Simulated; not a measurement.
# CTa, PBE: a self-consistent calculation at fixed positions

Program: an electronic-structure code (development build), plane waves with its own PAW datasets. The cell is a known structure type with other elements put in, at an estimated volume. It was generated, and needn't be a real material.

## Input

Lengths are in Å, energies in eV and positions fractional. Keys for the starting density, mixing and convergence are left out.

```yaml
crystal:
  lattice:
    - [2.902313, 0.0, 0.0]
    - [0.0, 2.902313, 0.0]
    - [0.0, 0.0, 2.902313]
  atoms:
    - { symbol: C, position: [0.5, 0.5, 0.5] }
    - { symbol: Ta, position: [0.0, 0.0, 0.0] }
kpoints:
  mp_grid: { grid: [6, 6, 6], shift: [0.0, 0.0, 0.0] }
magnetization:
  spin_polarized: false
scf:
  occupations: { method: methfessel_paxton, width: 0.0856 }
  lower_state_search: "off"
hamiltonian:
  pseudopotentials: { kind: paw }
  xc: pbe
basis:
  ecutwfc: 420
```

## Result

- Free energy: -10182.0119 eV per cell, -5091.0060 eV per atom (its zero depends on the PAW datasets)
- Energy extrapolated to zero smearing: -10182.0111 eV per cell
- Valence electrons: 17
- k-points at the start of the run: 20
- Spin: not polarised

Electrons near each atom are the smooth valence density's integral over a sphere (radii in Å: C 1.06, Ta 1.40). The spheres may overlap, only waves up to 11 Å⁻¹ are summed, and the values aren't ionic charges.

| Atom | Electrons |
|---|---|
| C 1 | 3.62 |
| Ta 2 | 11.26 |

Long-wave Fourier components of the smooth valence density, as its integral over the cell times exp(-iG·r), in electrons:

| h k l | d, Å | Re | Im |
|---|---|---|---|
| 0 0 1 | 2.902 | 4.01 | 0.00 |
| 0 1 0 | 2.902 | 4.01 | 0.00 |
| 1 0 0 | 2.902 | 4.01 | 0.00 |
| 0 1 1 | 2.052 | 4.84 | 0.00 |
| 0 1 -1 | 2.052 | 4.84 | 0.00 |
| 1 0 1 | 2.052 | 4.84 | 0.00 |
| 1 0 -1 | 2.052 | 4.84 | 0.00 |
| 1 1 0 | 2.052 | 4.84 | 0.00 |
| 1 -1 0 | 2.052 | 4.84 | 0.00 |
| 1 1 1 | 1.676 | 1.58 | 0.00 |
| 1 1 -1 | 1.676 | 1.58 | 0.00 |
| 1 -1 1 | 1.676 | 1.58 | 0.00 |
| 1 -1 -1 | 1.676 | 1.58 | 0.00 |
| 0 0 2 | 1.451 | 1.81 | 0.00 |

This state isn't known to be the ground state.
